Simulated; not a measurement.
# WBa2ZnO6, PBE: a self-consistent calculation at fixed positions

Program: an electronic-structure code (development build), plane waves with its own PAW datasets. The cell is strained, with displaced atoms. It was generated, and needn't be a real material.

## Input

Lengths are in Å, energies in eV and positions fractional. Keys for the starting density, mixing and convergence are left out.

```yaml
crystal:
  lattice:
    - [0.023227, 4.070379, 4.048535]
    - [4.173677, -0.025188, 4.09695]
    - [4.105577, 4.050695, 0.042912]
  atoms:
    - { symbol: W, position: [0.002003, 0.008237, 0.992464] }
    - { symbol: Ba, position: [0.257656, 0.251009, 0.237777] }
    - { symbol: Ba, position: [0.758475, 0.751537, 0.749584] }
    - { symbol: Zn, position: [0.493296, 0.506598, 0.501397] }
    - { symbol: O, position: [0.774779, 0.238623, 0.229224] }
    - { symbol: O, position: [0.242927, 0.785109, 0.21794] }
    - { symbol: O, position: [0.229719, 0.760386, 0.781409] }
    - { symbol: O, position: [0.788732, 0.224311, 0.770967] }
    - { symbol: O, position: [0.227837, 0.230937, 0.771307] }
    - { symbol: O, position: [0.780106, 0.783343, 0.216275] }
kpoints:
  mp_grid: { grid: [4, 4, 4], shift: [0.5, 0.5, 0.5] }
magnetization:
  spin_polarized: false
scf:
  occupations: { method: fermi_dirac }
  lower_state_search: "off"
hamiltonian:
  pseudopotentials: { kind: paw }
  xc: pbe
basis:
  ecutwfc: 420
```

## Result

- Free energy: -29015.9668 eV per cell, -2901.5967 eV per atom (its zero depends on the PAW datasets)
- Energy extrapolated to zero smearing: -29015.9668 eV per cell
- Valence electrons: 82
- k-points at the start of the run: 32
- Spin: not polarised

Electrons near each atom are the smooth valence density's integral over a sphere (radii in Å: W 1.40, Ba 1.40, Zn 1.40, O 0.95). The spheres may overlap, only waves up to 11 Å⁻¹ are summed, and the values aren't ionic charges.

| Atom | Electrons |
|---|---|
| W 1 | 14.39 |
| Ba 2 | 7.40 |
| Ba 3 | 7.39 |
| Zn 4 | 11.10 |
| O 5 | 5.73 |
| O 6 | 5.76 |
| O 7 | 5.76 |
| O 8 | 5.84 |
| O 9 | 5.81 |
| O 10 | 5.80 |

Long-wave Fourier components of the smooth valence density, as its integral over the cell times exp(-iG·r), in electrons:

| h k l | d, Å | Re | Im |
|---|---|---|---|
| 0 1 0 | 4.770 | 4.82 | -0.22 |
| 1 1 1 | 4.731 | 3.63 | -0.35 |
| 1 0 0 | 4.695 | 5.05 | -0.81 |
| 0 0 1 | 4.665 | 6.02 | 0.60 |
| 0 1 1 | 4.127 | 18.9 | -0.57 |
| 1 0 1 | 4.073 | 19.2 | 1.06 |
| 1 1 0 | 4.051 | 19.1 | -0.74 |
| 1 2 1 | 2.924 | 13.3 | -1.16 |
| 1 -1 0 | 2.915 | 13.4 | 1.61 |
| 1 1 2 | 2.883 | 13.2 | 1.45 |
| 0 1 -1 | 2.874 | 13.5 | 0.31 |
| 2 1 1 | 2.870 | 13.3 | 1.24 |
| 1 0 -1 | 2.859 | 13.2 | -1.36 |
| 0 2 1 | 2.505 | -1.44 | 0.31 |

This state isn't known to be the ground state.
